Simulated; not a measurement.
# Nd4Co2CuGe4, r2SCAN: a self-consistent calculation at fixed positions

Program: an electronic-structure code (development build), plane waves with its own PAW datasets. The cell is a known structure type with other elements put in, then strained and with its atoms displaced. It was generated, and needn't be a real material.

## Input

Lengths are in Å, energies in eV and positions fractional. Keys for the starting density, mixing and convergence are left out.

```yaml
crystal:
  lattice:
    - [0.065061, 4.532314, -0.044832]
    - [7.738069, -2.145888, 0.078825]
    - [2.011997, 0.103491, -6.569891]
  atoms:
    - { symbol: Nd, position: [0.350691, 0.691712, 0.946988] }
    - { symbol: Nd, position: [0.676713, 0.326567, 0.051001] }
    - { symbol: Nd, position: [0.612429, 0.190983, 0.612539] }
    - { symbol: Nd, position: [0.404969, 0.83441, 0.376257] }
    - { symbol: Co, position: [0.250231, 0.452575, 0.362486] }
    - { symbol: Co, position: [0.778111, 0.558592, 0.643941] }
    - { symbol: Cu, position: [0.993067, 0.001154, 0.016657] }
    - { symbol: Ge, position: [0.031642, 0.126866, 0.340868] }
    - { symbol: Ge, position: [0.958158, 0.862639, 0.648752] }
    - { symbol: Ge, position: [0.226233, 0.431639, 0.733343] }
    - { symbol: Ge, position: [0.804943, 0.582178, 0.281104] }
kpoints:
  mp_grid: { grid: [4, 3, 3], shift: [0.0, 0.5, 0.0] }
magnetization:
  spin_polarized: false
scf:
  occupations: { method: fermi_dirac }
  lower_state_search: standard
hamiltonian:
  pseudopotentials: { kind: paw }
  xc: r2scan
basis:
  ecutwfc: 500
```

## Result

- Free energy: -63481.1797 eV per cell, -5771.0163 eV per atom (its zero depends on the PAW datasets)
- Energy extrapolated to zero smearing: -63480.4786 eV per cell
- Valence electrons: 165
- k-points at the start of the run: 19
- Spin: not polarised

Electrons near each atom are the smooth valence density's integral over a sphere (radii in Å: Nd 1.40, Co 1.39, Cu 1.40, Ge 1.40). The spheres may overlap, only waves up to 11 Å⁻¹ are summed, and the values aren't ionic charges.

| Atom | Electrons |
|---|---|
| Nd 1 | 11.57 |
| Nd 2 | 11.56 |
| Nd 3 | 11.54 |
| Nd 4 | 11.58 |
| Co 5 | 16.67 |
| Co 6 | 16.80 |
| Cu 7 | 18.22 |
| Ge 8 | 13.12 |
| Ge 9 | 13.15 |
| Ge 10 | 13.15 |
| Ge 11 | 13.15 |

Long-wave Fourier components of the smooth valence density, as its integral over the cell times exp(-iG·r), in electrons:

| h k l | d, Å | Re | Im |
|---|---|---|---|
| 0 1 0 | 7.445 | -17.4 | 2.26 |
| 0 0 1 | 6.583 | -15.8 | -2.23 |
| 0 1 1 | 5.825 | 9.27 | -5.01 |
| 1 0 0 | 4.361 | 22.7 | 2.32 |
| 0 1 -1 | 4.354 | 20.2 | 3.36 |
| 1 -1 0 | 4.307 | 20.7 | 0.06 |
| 1 0 1 | 3.823 | -3.95 | -2.15 |
| 0 2 1 | 3.728 | -10.7 | -2.28 |
| 0 2 0 | 3.723 | 27.5 | -0.08 |
| 1 -1 -1 | 3.712 | -8.15 | 3.90 |
| 1 -1 1 | 3.505 | 13.3 | 1.28 |
| 1 0 -1 | 3.473 | 9.73 | 1.77 |
| 0 1 2 | 3.389 | 26.6 | -4.70 |
| 1 1 0 | 3.384 | 18.8 | 1.97 |

This state isn't known to be the ground state.
